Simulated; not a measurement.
# Se2Nd2, PBE +U: a self-consistent calculation at fixed positions

Program: an electronic-structure code (development build), plane waves with its own PAW datasets. The cell matches entry 1539309 of the Crystallography Open Database, at 1.019 times its volume per atom.

## Input

Lengths are in Å, energies in eV and positions fractional. Keys for the starting density, mixing and convergence are left out.

```yaml
crystal:
  lattice:
    - [2.97377779, 2.97377779, 5.94755557]
    - [-2.97377779, 2.97377779, 0.0]
    - [2.97377779, 2.97377779, 0.0]
  atoms:
    - { symbol: Se, position: [0.0, 0.5, 0.5] }
    - { symbol: Se, position: [0.5, 0.0, 0.5] }
    - { symbol: Nd, position: [0.0, 0.0, 0.0], spin: 3.0 }
    - { symbol: Nd, position: [0.5, 0.5, 0.0], spin: 3.0 }
kpoints:
  mp_grid: { grid: [3, 4, 5], shift: [0.0, 0.5, 0.5] }
magnetization:
  spin_polarized: true
scf:
  occupations: { method: fermi_dirac }
hamiltonian:
  pseudopotentials: { kind: paw }
  xc: pbe
  hubbard:
    projectors: all-electron-ortho-atomic
    sites: [{ species: Nd, l: f, u: 7.43, j: 0.75 }]
basis:
  ecutwfc: 420
```

## Result

- Free energy: -25608.1077 eV per cell, -6402.0269 eV per atom (its zero depends on the PAW datasets)
- Energy extrapolated to zero smearing: -25608.0703 eV per cell
- Valence electrons: 60
- k-points at the start of the run: 30 (the crystal's symmetry wasn't imposed)
- Spin: collinear
- Total spin moment of the cell: about 6.3 μB

Electrons near each atom are the smooth valence density's integral over a sphere (radii in Å: Se 1.40, Nd 1.40). The spheres may overlap, only waves up to 11 Å⁻¹ are summed, and the values aren't ionic charges. The spin moments are the program's own, from other spheres that don't overlap.

| Atom | Electrons | Spin moment, μB |
|---|---|---|
| Se 1 | 15.25 | -0.02 |
| Se 2 | 15.25 | -0.02 |
| Nd 3 | 11.47 | 3.04 |
| Nd 4 | 11.47 | 3.04 |

Long-wave Fourier components of the smooth valence density, as its integral over the cell times exp(-iG·r), in electrons:

| h k l | d, Å | Re | Im |
|---|---|---|---|
| 0 0 1 | 3.434 | -8.54 | 0.00 |
| 1 1 0 | 3.434 | -8.56 | 0.00 |
| 1 -1 0 | 3.434 | -8.56 | 0.00 |
| 2 0 1 | 3.434 | -8.55 | 0.00 |
| 1 1 1 | 2.974 | 34.5 | 0.00 |
| 1 -1 1 | 2.974 | 34.5 | 0.00 |
| 2 0 0 | 2.974 | 34.5 | 0.00 |
| 0 2 0 | 2.103 | 23.4 | 0.00 |
| 2 0 2 | 2.103 | 23.4 | 0.00 |
| 1 1 -1 | 2.103 | 23.4 | 0.00 |
| 1 -1 -1 | 2.103 | 23.4 | 0.00 |
| 3 1 1 | 2.103 | 23.4 | 0.00 |
| 3 -1 1 | 2.103 | 23.4 | 0.00 |
| 0 2 1 | 1.793 | -9.21 | 0.00 |

This state isn't known to be the ground state. An open f shell has many self-consistent states, and a run often ends in a higher one.
